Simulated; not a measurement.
# I2NC5H3, r2SCAN: a self-consistent calculation at fixed positions

Program: an electronic-structure code (development build), plane waves with its own PAW datasets. The cell is a slab in vacuum. It was generated, and needn't be a real material.

## Input

Lengths are in Å, energies in eV and positions fractional. Keys for the starting density, mixing and convergence are left out.

```yaml
crystal:
  lattice:
    - [11.055832, 0.0, 0.0]
    - [0.716948, 4.545174, 0.0]
    - [0.0, 0.0, 13.167491]
  atoms:
    - { symbol: I, position: [0.909974, 0.851005, 0.255509] }
    - { symbol: I, position: [0.586292, 0.512188, 0.24768] }
    - { symbol: "N", position: [0.096682, 0.727157, 0.098023] }
    - { symbol: C, position: [0.985632, 0.655925, 0.121012] }
    - { symbol: C, position: [0.146398, 0.59498, 0.014828] }
    - { symbol: C, position: [0.924965, 0.473761, 0.065157] }
    - { symbol: C, position: [0.35974, 0.227059, 0.220736] }
    - { symbol: H, position: [0.835156, 0.431015, 0.087252] }
    - { symbol: H, position: [0.404118, 0.131766, 0.152801] }
    - { symbol: C, position: [0.245342, 0.165116, 0.245356] }
    - { symbol: H, position: [0.199984, 0.028173, 0.202109] }
kpoints:
  mp_grid: { grid: [2, 4, 1], shift: [0.0, 0.5, 0.0] }
magnetization:
  spin_polarized: false
scf:
  occupations: { method: cold, width: 0.2035 }
  lower_state_search: "off"
hamiltonian:
  pseudopotentials: { kind: paw }
  xc: r2scan
basis:
  ecutwfc: 500
```

## Result

- Free energy: -16732.3924 eV per cell, -1521.1266 eV per atom (its zero depends on the PAW datasets)
- Energy extrapolated to zero smearing: -16732.3819 eV per cell
- Valence electrons: 62
- k-points at the start of the run: 4
- Spin: not polarised

Electrons near each atom are the smooth valence density's integral over a sphere (radii in Å: I 1.40, N 1.02, C 1.06, H 0.66). The spheres may overlap, only waves up to 11 Å⁻¹ are summed, and the values aren't ionic charges.

| Atom | Electrons |
|---|---|
| I 1 | 15.09 |
| I 2 | 14.91 |
| N 3 | 5.44 |
| C 4 | 4.63 |
| C 5 | 3.76 |
| C 6 | 4.10 |
| C 7 | 4.03 |
| H 8 | 0.85 |
| H 9 | 0.82 |
| C 10 | 4.08 |
| H 11 | 0.88 |

Long-wave Fourier components of the smooth valence density, as its integral over the cell times exp(-iG·r), in electrons:

| h k l | d, Å | Re | Im |
|---|---|---|---|
| 0 0 1 | 13.168 | 16.3 | -50.1 |
| 1 0 0 | 10.921 | 10.8 | 5.92 |
| 1 0 1 | 8.406 | 18.4 | -7.64 |
| 1 0 -1 | 8.406 | 1.88 | -0.32 |
| 0 0 2 | 6.584 | -29.9 | -13.9 |
| 1 0 2 | 5.638 | 4.77 | -17.7 |
| 1 0 -2 | 5.638 | 10.8 | -3.16 |
| 2 0 0 | 5.460 | 13.8 | 0.30 |
| 2 0 1 | 5.044 | 6.18 | -14.2 |
| 2 0 -1 | 5.044 | 1.14 | 8.99 |
| 0 1 0 | 4.545 | -10.7 | 12.6 |
| 1 1 0 | 4.449 | 2.90 | 11.1 |
| 0 0 3 | 4.389 | -1.76 | 21.2 |
| 0 1 1 | 4.296 | 1.73 | 9.94 |

This state isn't known to be the ground state.
